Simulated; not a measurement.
# Cl6LiSn, PBE: a self-consistent calculation at fixed positions

Program: an electronic-structure code (development build), plane waves with its own PAW datasets. The cell is a known structure type with other elements put in, then strained and with its atoms displaced. It was generated, and needn't be a real material.

## Input

Lengths are in Å, energies in eV and positions fractional. Keys for the starting density, mixing and convergence are left out.

```yaml
crystal:
  lattice:
    - [6.530422, -0.159873, -0.165772]
    - [-3.403665, 5.874847, 0.163408]
    - [-3.458817, 2.094278, 5.976354]
  atoms:
    - { symbol: Cl, position: [0.440806, 0.984316, 0.258018] }
    - { symbol: Cl, position: [0.018508, 0.177692, 0.237063] }
    - { symbol: Cl, position: [0.844083, 0.597455, 0.271432] }
    - { symbol: Cl, position: [0.567961, 0.037355, 0.737619] }
    - { symbol: Cl, position: [0.998505, 0.835387, 0.764392] }
    - { symbol: Cl, position: [0.186319, 0.420838, 0.749342] }
    - { symbol: Li, position: [0.508119, 0.51775, 0.518893] }
    - { symbol: Sn, position: [0.039569, 0.030568, 0.022423] }
kpoints:
  mp_grid: { grid: [4, 4, 3], shift: [0.5, 0.0, 0.5] }
magnetization:
  spin_polarized: false
scf:
  occupations: { method: fermi_dirac }
  lower_state_search: "off"
hamiltonian:
  pseudopotentials: { kind: paw }
  xc: pbe
basis:
  ecutwfc: 420
```

## Result

- Free energy: -12712.3009 eV per cell, -1589.0376 eV per atom (its zero depends on the PAW datasets)
- Energy extrapolated to zero smearing: -12712.1784 eV per cell
- Valence electrons: 59
- k-points at the start of the run: 24
- Spin: not polarised

Electrons near each atom are the smooth valence density's integral over a sphere (radii in Å: Cl 1.28, Li 1.40, Sn 1.40). The spheres may overlap, only waves up to 11 Å⁻¹ are summed, and the values aren't ionic charges.

| Atom | Electrons |
|---|---|
| Cl 1 | 6.19 |
| Cl 2 | 6.22 |
| Cl 3 | 6.11 |
| Cl 4 | 6.06 |
| Cl 5 | 6.09 |
| Cl 6 | 6.17 |
| Li 7 | 2.16 |
| Sn 8 | 12.22 |

Long-wave Fourier components of the smooth valence density, as its integral over the cell times exp(-iG·r), in electrons:

| h k l | d, Å | Re | Im |
|---|---|---|---|
| 0 0 1 | 5.859 | 8.69 | -1.30 |
| 1 -1 -1 | 5.603 | 14.7 | 1.05 |
| 0 1 0 | 5.456 | 15.8 | -2.31 |
| 1 0 0 | 5.264 | 14.7 | -3.43 |
| 0 1 1 | 4.893 | 10.6 | -4.42 |
| 1 0 -1 | 4.768 | 9.34 | -0.97 |
| 1 -1 0 | 4.718 | 8.58 | -1.04 |
| 1 -1 -2 | 3.603 | 11.2 | 2.58 |
| 0 1 -1 | 3.457 | 12.4 | -0.57 |
| 1 0 1 | 3.401 | 14.2 | -4.76 |
| 1 -2 -1 | 3.392 | -2.40 | 2.26 |
| 2 -1 -1 | 3.259 | 2.09 | -0.99 |
| 1 1 0 | 3.254 | -0.41 | -2.63 |
| 0 1 2 | 3.040 | -0.68 | -3.63 |

This state isn't known to be the ground state.
